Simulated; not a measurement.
# S4BH, a composed functional: a self-consistent calculation at fixed positions

Program: an electronic-structure code (development build), plane waves with its own PAW datasets. The cell is a known structure type with other elements put in, at an estimated volume. It was generated, and needn't be a real material.

## Input

Lengths are in Å, energies in eV and positions fractional. Keys for the starting density, mixing and convergence are left out.

```yaml
crystal:
  lattice:
    - [0.0, 5.142192, 0.0]
    - [5.485005, 0.0, 0.0]
    - [2.742503, 2.571096, -4.427183]
  atoms:
    - { symbol: S, position: [0.405, 0.315, 0.77] }
    - { symbol: S, position: [0.825, 0.915, 0.77] }
    - { symbol: S, position: [0.595, 0.085, 0.23] }
    - { symbol: S, position: [0.175, 0.685, 0.23] }
    - { symbol: B, position: [0.5, 0.0, 0.0] }
    - { symbol: H, position: [0.0, 0.0, 0.0] }
kpoints:
  mp_grid: { grid: [3, 2, 3], shift: [0, 0, 0] }
magnetization:
  spin_polarized: false
scf:
  occupations: { method: fermi_dirac }
hamiltonian:
  pseudopotentials: { kind: paw }
  xc:
    exchange: pbe
    correlation: pbe
    exx: { coeff: 0.484, omega: 0.158 }
basis:
  ecutwfc: 420
```

## Result

The hybrid ran on the mesh above. Its free energy and density were then corrected to a 4×4×4 mesh, by adding the change that a PBE run showed between the two meshes.

- Free energy: -3777.2896 eV per cell, -629.5483 eV per atom (its zero depends on the PAW datasets)
- Valence electrons: 28
- k-points at the start of the run: 8
- Spin: not polarised

Electrons near each atom are the smooth valence density's integral over a sphere (radii in Å: S 1.32, B 1.15, H 0.66). The spheres may overlap, only waves up to 11 Å⁻¹ are summed, and the values aren't ionic charges.

| Atom | Electrons |
|---|---|
| S 1 | 5.16 |
| S 2 | 5.16 |
| S 3 | 5.16 |
| S 4 | 5.16 |
| B 5 | 3.64 |
| H 6 | 0.40 |

Long-wave Fourier components of the smooth valence density, as its integral over the cell times exp(-iG·r), in electrons:

| h k l | d, Å | Re | Im |
|---|---|---|---|
| 0 1 0 | 4.663 | 6.68 | 0.00 |
| 0 1 1 | 4.663 | 6.69 | 0.00 |
| 1 0 0 | 4.447 | -4.25 | 0.00 |
| 1 0 1 | 4.447 | -4.25 | 0.00 |
| 0 0 1 | 4.427 | 4.81 | 0.00 |
| 1 -1 0 | 3.751 | -2.37 | 0.00 |
| 1 1 1 | 3.751 | -2.37 | 0.00 |
| 1 1 0 | 2.862 | -0.83 | 8.39 |
| 1 -1 1 | 2.862 | -0.83 | 8.39 |
| 1 -1 -1 | 2.862 | -0.83 | -8.41 |
| 1 1 2 | 2.862 | -0.83 | -8.41 |
| 0 2 1 | 2.743 | -5.29 | 0.00 |
| 0 1 2 | 2.599 | 0.37 | 0.00 |
| 0 1 -1 | 2.599 | 0.35 | 0.00 |

This state isn't known to be the ground state.
